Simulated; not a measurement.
# Cu2Rh4S8, r2SCAN: a self-consistent calculation at fixed positions

Program: an electronic-structure code (development build), plane waves with its own PAW datasets. The cell is a slab in vacuum. It was generated, and needn't be a real material.

## Input

Lengths are in Å, energies in eV and positions fractional. Keys for the starting density, mixing and convergence are left out.

```yaml
crystal:
  lattice:
    - [6.986041, 0.0, 0.0]
    - [-3.412879, -6.199068, 0.0]
    - [0.0, 0.0, 22.34972071]
  atoms:
    - { symbol: Cu, position: [0.692593, 0.374178, 0.61968205] }
    - { symbol: Cu, position: [0.687345, 0.332576, 0.4090323] }
    - { symbol: Rh, position: [0.733623, 0.855706, 0.51955228] }
    - { symbol: Rh, position: [0.218581, 0.800916, 0.50815265] }
    - { symbol: Rh, position: [0.24065, 0.292957, 0.5297409] }
    - { symbol: Rh, position: [0.357456, 0.645826, 0.38031795] }
    - { symbol: S, position: [0.03103, 0.502947, 0.45838861] }
    - { symbol: S, position: [0.920325, 0.185815, 0.58205475] }
    - { symbol: S, position: [0.507896, 0.940369, 0.4486275] }
    - { symbol: S, position: [0.06842, 0.003759, 0.4638199] }
    - { symbol: S, position: [0.469407, 0.488236, 0.45639714] }
    - { symbol: S, position: [0.31638, 0.149756, 0.5912811] }
    - { symbol: S, position: [0.384544, 0.655317, 0.57968597] }
    - { symbol: S, position: [0.937466, 0.728166, 0.58293486] }
kpoints:
  mp_grid: { grid: [3, 3, 1], shift: [0.0, 0.0, 0.0] }
magnetization:
  spin_polarized: false
scf:
  occupations: { method: fermi_dirac }
  lower_state_search: "off"
hamiltonian:
  pseudopotentials: { kind: paw }
  xc: r2scan
efield:
  axis: 3
  dipole_correction: true
  amplitude: 0.243
basis:
  ecutwfc: 500
```

## Result

- Free energy: -46166.6194 eV per cell, -3297.6157 eV per atom (its zero depends on the PAW datasets)
- Energy extrapolated to zero smearing: -46166.4762 eV per cell
- Valence electrons: 154
- k-points at the start of the run: 5
- Spin: not polarised

Electrons near each atom are the smooth valence density's integral over a sphere (radii in Å: Cu 1.40, Rh 1.40, S 1.32). The spheres may overlap, only waves up to 11 Å⁻¹ are summed, and the values aren't ionic charges.

| Atom | Electrons |
|---|---|
| Cu 1 | 18.13 |
| Cu 2 | 18.15 |
| Rh 3 | 16.11 |
| Rh 4 | 16.58 |
| Rh 5 | 16.96 |
| Rh 6 | 16.03 |
| S 7 | 5.33 |
| S 8 | 5.22 |
| S 9 | 5.45 |
| S 10 | 5.39 |
| S 11 | 5.40 |
| S 12 | 5.77 |
| S 13 | 5.21 |
| S 14 | 5.21 |

Long-wave Fourier components of the smooth valence density, as its integral over the cell times exp(-iG·r), in electrons:

| h k l | d, Å | Re | Im |
|---|---|---|---|
| 0 0 1 | 22.350 | -135 | 2.78 |
| 0 0 2 | 11.175 | 87.9 | -4.84 |
| 0 0 3 | 7.450 | -33.4 | 5.90 |
| 0 1 0 | 6.199 | -19.1 | -2.24 |
| 1 0 0 | 6.120 | -17.2 | -0.90 |
| 1 -1 0 | 6.053 | -6.96 | -5.14 |
| 0 1 1 | 5.973 | 21.5 | 3.65 |
| 0 1 -1 | 5.973 | 3.06 | -4.33 |
| 1 0 1 | 5.903 | 4.54 | 11.7 |
| 1 0 -1 | 5.903 | 19.8 | -4.28 |
| 1 -1 1 | 5.842 | 14.8 | 11.0 |
| 1 -1 -1 | 5.842 | -8.71 | -5.30 |
| 0 0 4 | 5.587 | -6.19 | -6.46 |
| 0 1 2 | 5.421 | -7.02 | 0.10 |

This state isn't known to be the ground state.
